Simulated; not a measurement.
# Cu2H2N2Li5Na, LDA: a self-consistent calculation at fixed positions

Program: an electronic-structure code (development build), plane waves with its own PAW datasets. The cell is a stack of two films. It was generated, and needn't be a real material.

## Input

Lengths are in Å, energies in eV and positions fractional. Keys for the starting density, mixing and convergence are left out.

```yaml
crystal:
  lattice:
    - [5.088561, -0.022167, -0.061261]
    - [-0.015025, 3.49068, 0.011068]
    - [-0.090106, 0.024019, 7.953087]
  atoms:
    - { symbol: Cu, position: [0.299697, 0.442805, 0.098327], spin: 1.0 }
    - { symbol: Cu, position: [0.762148, 0.929245, 0.177418], spin: 1.0 }
    - { symbol: H, position: [0.676496, 0.424707, 0.096245] }
    - { symbol: H, position: [0.172948, 0.992873, 0.161035] }
    - { symbol: "N", position: [0.273417, 0.99574, 0.776917] }
    - { symbol: Li, position: [0.510128, 0.99228, 0.457087] }
    - { symbol: Li, position: [0.50136, 0.485014, 0.793037] }
    - { symbol: Li, position: [0.005582, 0.014725, 0.451779] }
    - { symbol: Li, position: [0.995404, 0.536599, 0.781313] }
    - { symbol: "N", position: [0.751296, 0.504121, 0.447165] }
    - { symbol: Li, position: [0.253455, 0.505031, 0.456703] }
    - { symbol: Na, position: [0.757173, 0.98885, 0.780613] }
kpoints:
  mp_grid: { grid: [4, 5, 3], shift: [0.5, 0.0, 0.0] }
magnetization:
  spin_polarized: true
scf:
  occupations: { method: fermi_dirac }
hamiltonian:
  pseudopotentials: { kind: paw }
  xc: lda
basis:
  ecutwfc: 420
```

## Result

- Free energy: -16359.4507 eV per cell, -1363.2876 eV per atom (its zero depends on the PAW datasets)
- Energy extrapolated to zero smearing: -16359.4368 eV per cell
- Valence electrons: 74
- k-points at the start of the run: 30
- Spin: collinear, with every site's spin moment under 0.01 μB

Electrons near each atom are the smooth valence density's integral over a sphere (radii in Å: Cu 1.40, H 0.66, N 1.02, Li 1.40, Na 1.40). The spheres may overlap, only waves up to 11 Å⁻¹ are summed, and the values aren't ionic charges.

| Atom | Electrons |
|---|---|
| Cu 1 | 18.18 |
| Cu 2 | 18.17 |
| H 3 | 0.58 |
| H 4 | 0.56 |
| N 5 | 4.49 |
| Li 6 | 3.04 |
| Li 7 | 3.15 |
| Li 8 | 3.03 |
| Li 9 | 2.97 |
| N 10 | 4.49 |
| Li 11 | 2.68 |
| Na 12 | 8.53 |

Long-wave Fourier components of the smooth valence density, as its integral over the cell times exp(-iG·r), in electrons:

| h k l | d, Å | Re | Im |
|---|---|---|---|
| 0 0 1 | 7.951 | 15.4 | -13.7 |
| 1 0 0 | 5.087 | -4.31 | 6.41 |
| 1 0 -1 | 4.331 | -7.17 | -8.14 |
| 1 0 1 | 4.241 | -0.58 | -5.43 |
| 0 0 2 | 3.976 | -10.5 | -17.5 |
| 0 1 0 | 3.490 | 4.71 | 1.82 |
| 0 1 1 | 3.203 | -1.18 | 1.35 |
| 0 1 -1 | 3.189 | -4.65 | -4.60 |
| 1 0 -2 | 3.169 | 1.83 | -17.9 |
| 1 0 2 | 3.098 | -6.63 | -11.5 |
| 1 -1 0 | 2.890 | 16.6 | 23.8 |
| 1 1 0 | 2.867 | -5.52 | 28.7 |
| 1 -1 -1 | 2.732 | -2.89 | 26.2 |
| 1 1 -1 | 2.704 | -16.7 | 14.8 |

This state isn't known to be the ground state.
